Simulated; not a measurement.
# Cl4Lu4O15Bi8, a composed functional: a self-consistent calculation at fixed positions

Program: an electronic-structure code (development build), plane waves with its own PAW datasets. The cell is a crystal's, with a point defect. It was generated, and needn't be a real material.

## Input

Lengths are in Å, energies in eV and positions fractional. Keys for the starting density, mixing and convergence are left out.

```yaml
crystal:
  lattice:
    - [7.516575, -0.027235, 0.037939]
    - [-0.027235, 7.547006, 0.013159]
    - [0.043941, 0.015241, 8.713644]
  atoms:
    - { symbol: Cl, position: [0.992028, 0.998737, 0.499086] }
    - { symbol: Cl, position: [0.999003, 0.506679, 0.500321] }
    - { symbol: Cl, position: [0.501598, 0.999844, 0.49999] }
    - { symbol: Cl, position: [0.496758, 0.500686, 0.499126] }
    - { symbol: Lu, position: [0.00028, 0.996638, 0.003109] }
    - { symbol: Lu, position: [0.000546, 0.507617, 0.002586] }
    - { symbol: Lu, position: [0.498595, 0.997877, 0.993013] }
    - { symbol: Lu, position: [0.494411, 0.504337, 0.998593] }
    - { symbol: O, position: [0.248014, 0.00156, 0.848934] }
    - { symbol: O, position: [0.249222, 0.497472, 0.844635] }
    - { symbol: O, position: [0.75218, 0.001011, 0.850399] }
    - { symbol: O, position: [0.754453, 0.494919, 0.846174] }
    - { symbol: O, position: [0.994376, 0.249804, 0.850725] }
    - { symbol: O, position: [0.002542, 0.754426, 0.849949] }
    - { symbol: O, position: [0.498286, 0.25546, 0.848117] }
    - { symbol: O, position: [0.50046, 0.749484, 0.84741] }
    - { symbol: O, position: [0.242864, 0.998405, 0.155375] }
    - { symbol: O, position: [0.247919, 0.501802, 0.149064] }
    - { symbol: O, position: [0.752341, 0.003274, 0.147956] }
    - { symbol: O, position: [0.006702, 0.249885, 0.14842] }
    - { symbol: O, position: [0.00019, 0.74972, 0.151042] }
    - { symbol: O, position: [0.498189, 0.254331, 0.152799] }
    - { symbol: O, position: [0.504882, 0.752452, 0.151128] }
    - { symbol: Bi, position: [0.245835, 0.250067, 0.71706] }
    - { symbol: Bi, position: [0.249147, 0.749744, 0.716584] }
    - { symbol: Bi, position: [0.748172, 0.25035, 0.721501] }
    - { symbol: Bi, position: [0.754312, 0.748594, 0.716584] }
    - { symbol: Bi, position: [0.252182, 0.254395, 0.283181] }
    - { symbol: Bi, position: [0.251048, 0.742501, 0.281651] }
    - { symbol: Bi, position: [0.746945, 0.245789, 0.275134] }
    - { symbol: Bi, position: [0.746418, 0.754046, 0.277607] }
kpoints:
  mp_grid: { grid: [3, 3, 2], shift: [0.5, 0.0, 0.5] }
magnetization:
  spin_polarized: false
scf:
  occupations: { method: fermi_dirac }
  lower_state_search: "off"
hamiltonian:
  pseudopotentials: { kind: paw }
  xc: { exchange: { b88: 0.15, rpbe: 0.85 }, correlation: pbe }
total_charge: 2
basis:
  ecutwfc: 420
```

## Result

- Free energy: -171236.7578 eV per cell, -5523.7664 eV per atom (its zero depends on the PAW datasets)
- Energy extrapolated to zero smearing: -171236.7429 eV per cell
- Valence electrons: 336
- k-points at the start of the run: 9
- Spin: not polarised

Electrons near each atom are the smooth valence density's integral over a sphere (radii in Å: Cl 1.28, Lu 1.40, O 0.95, Bi 1.40). The spheres may overlap, only waves up to 11 Å⁻¹ are summed, and the values aren't ionic charges.

| Atom | Electrons |
|---|---|
| Cl 1 | 6.18 |
| Cl 2 | 6.20 |
| Cl 3 | 6.18 |
| Cl 4 | 6.20 |
| Lu 5 | 23.10 |
| Lu 6 | 23.01 |
| Lu 7 | 23.01 |
| Lu 8 | 23.01 |
| O 9 | 5.74 |
| O 10 | 5.74 |
| O 11 | 5.74 |
| O 12 | 5.74 |
| O 13 | 5.73 |
| O 14 | 5.76 |
| O 15 | 5.75 |
| O 16 | 5.75 |
| O 17 | 5.72 |
| O 18 | 5.78 |
| O 19 | 5.74 |
| O 20 | 5.71 |
| O 21 | 5.74 |
| O 22 | 5.73 |
| O 23 | 5.75 |
| Bi 24 | 12.78 |
| Bi 25 | 12.77 |
| Bi 26 | 12.85 |
| Bi 27 | 12.74 |
| Bi 28 | 12.77 |
| Bi 29 | 12.77 |
| Bi 30 | 12.73 |
| Bi 31 | 12.74 |

Long-wave Fourier components of the smooth valence density, as its integral over the cell times exp(-iG·r), in electrons:

| h k l | d, Å | Re | Im |
|---|---|---|---|
| 0 0 1 | 8.713 | 98.2 | 5.33 |
| 0 1 0 | 7.547 | 5.35 | 2.45 |
| 1 0 0 | 7.516 | 0.62 | -6.89 |
| 1 0 1 | 5.720 | -4.09 | -4.00 |
| 0 1 1 | 5.715 | 4.05 | -2.70 |
| 0 1 -1 | 5.695 | 3.27 | 5.34 |
| 1 0 -1 | 5.663 | 5.62 | -2.51 |
| 1 -1 0 | 5.345 | 0.57 | 6.95 |
| 1 1 0 | 5.306 | 0.76 | 9.12 |
| 1 -1 1 | 4.566 | 5.48 | 1.97 |
| 1 1 1 | 4.552 | 6.67 | 3.18 |
| 1 -1 -1 | 4.547 | -5.89 | 4.54 |
| 1 1 -1 | 4.513 | -4.65 | 4.02 |
| 0 0 2 | 4.357 | -2.13 | 4.62 |

This state isn't known to be the ground state.
